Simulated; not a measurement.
# CH2, a composed functional: a self-consistent calculation at fixed positions

Program: an electronic-structure code (development build), plane waves with its own PAW datasets. The system is an isolated atom, molecule or cluster in a periodic box.

## Input

Lengths are in Å, energies in eV and positions fractional. Keys for the starting density, mixing and convergence are left out.

```yaml
crystal:
  lattice:
    - [9.527295, 0.0, 0.0]
    - [0.0, 9.399579, 0.0]
    - [0.0, 0.0, 8.40461]
  atoms:
    - { symbol: C, position: [0.495570427, 0.541256392, 0.529502898], spin: 2.0 }
    - { symbol: H, position: [0.414440941, 0.458743608, 0.527396876] }
    - { symbol: H, position: [0.585559059, 0.501369578, 0.470497102] }
kpoints:
  mp_grid: { grid: [1, 1, 1], shift: [0, 0, 0] }
magnetization:
  spin_polarized: true
scf:
  occupations: { method: gaussian, width: 0.0202 }
hamiltonian:
  pseudopotentials: { kind: paw }
  xc:
    exchange: hjs_pbesol
    correlation: pbesol
    exx: { coeff: 0.282, omega: 0.165 }
basis:
  ecutwfc: 420
```

## Result

- Free energy: -275.3633 eV per cell, -91.7878 eV per atom (its zero depends on the PAW datasets)
- Valence electrons: 6
- k-points at the start of the run: 1
- Spin: collinear
- Total spin moment of the cell: about 2.0 μB

Electrons near each atom are the smooth valence density's integral over a sphere (radii in Å: C 1.06, H 0.66). The spheres may overlap, only waves up to 11 Å⁻¹ are summed, and the values aren't ionic charges. The spin moments are the program's own, from other spheres that don't overlap.

| Atom | Electrons | Spin moment, μB |
|---|---|---|
| C 1 | 3.79 | 0.34 |
| H 2 | 0.85 | 0.01 |
| H 3 | 0.90 | 0.01 |

Long-wave Fourier components of the smooth valence density, as its integral over the cell times exp(-iG·r), in electrons:

| h k l | d, Å | Re | Im |
|---|---|---|---|
| 1 0 0 | 9.527 | -5.43 | -0.11 |
| 0 1 0 | 9.400 | -5.51 | 0.80 |
| 0 0 1 | 8.405 | -5.47 | 0.70 |
| 1 1 0 | 6.691 | 4.91 | -0.68 |
| 1 -1 0 | 6.691 | 5.07 | 0.86 |
| 1 0 1 | 6.303 | 5.10 | -0.56 |
| 1 0 -1 | 6.303 | 4.80 | 0.76 |
| 0 1 1 | 6.265 | 4.93 | -1.36 |
| 0 1 -1 | 6.265 | 5.14 | -0.08 |
| 1 1 1 | 5.235 | -4.52 | 1.19 |
| 1 1 -1 | 5.235 | -4.45 | 0.02 |
| 1 -1 1 | 5.235 | -4.89 | -0.16 |
| 1 -1 -1 | 5.235 | -4.39 | -1.38 |
| 2 0 0 | 4.764 | 4.02 | 0.18 |

This state isn't known to be the ground state.
